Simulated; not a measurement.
# KYbSe2, HSE06: a self-consistent calculation at fixed positions

Program: an electronic-structure code (development build), plane waves with its own PAW datasets. The cell is a known structure type with other elements put in, at an estimated volume. It was generated, and needn't be a real material.

## Input

Lengths are in Å, energies in eV and positions fractional. Keys for the starting density, mixing and convergence are left out.

```yaml
crystal:
  lattice:
    - [4.13524, 0.0, 0.0]
    - [-2.06762, 3.581223, 0.0]
    - [0.0, -2.387479, 7.588842]
  atoms:
    - { symbol: K, position: [0.0, 0.0, 0.0] }
    - { symbol: Yb, position: [0.5, 0.0, 0.5] }
    - { symbol: Se, position: [0.23346, 0.46692, 0.70038] }
    - { symbol: Se, position: [0.76654, 0.53308, 0.29962] }
kpoints:
  mp_grid: { grid: [3, 3, 1], shift: [0, 0, 0] }
magnetization:
  spin_polarized: false
scf:
  occupations: { method: fermi_dirac }
hamiltonian:
  pseudopotentials: { kind: paw }
  xc: hse06
basis:
  ecutwfc: 420
```

## Result

The hybrid ran on the mesh above. Its free energy and density were then corrected to a 5×5×3 mesh, by adding the change that a PBE run showed between the two meshes.

- Free energy: -26279.3053 eV per cell, -6569.8263 eV per atom (its zero depends on the PAW datasets)
- Valence electrons: 65
- k-points at the start of the run: 4
- Spin: not polarised

Electrons near each atom are the smooth valence density's integral over a sphere (radii in Å: K 1.40, Yb 1.40, Se 1.40). The spheres may overlap, only waves up to 11 Å⁻¹ are summed, and the values aren't ionic charges.

| Atom | Electrons |
|---|---|
| K 1 | 7.86 |
| Yb 2 | 22.04 |
| Se 3 | 15.10 |
| Se 4 | 15.10 |

Long-wave Fourier components of the smooth valence density, as its integral over the cell times exp(-iG·r), in electrons:

| h k l | d, Å | Re | Im |
|---|---|---|---|
| 0 0 1 | 7.589 | -23.5 | 0.00 |
| 0 0 2 | 3.794 | 4.15 | 0.00 |
| 1 0 0 | 3.538 | -9.61 | 0.00 |
| 1 -1 0 | 3.538 | -9.61 | 0.00 |
| 0 1 -1 | 3.538 | -9.61 | 0.00 |
| 1 0 -1 | 3.416 | 0.08 | 0.00 |
| 1 -1 1 | 3.416 | 0.08 | 0.00 |
| 0 1 0 | 3.416 | 0.08 | 0.00 |
| 1 0 1 | 3.031 | 41.8 | 0.00 |
| 1 -1 -1 | 3.031 | 41.8 | 0.00 |
| 0 1 -2 | 3.031 | 41.8 | 0.00 |
| 1 0 -2 | 2.815 | -0.69 | 0.00 |
| 1 -1 2 | 2.815 | -0.69 | 0.00 |
| 0 1 1 | 2.815 | -0.69 | 0.00 |

This state isn't known to be the ground state.
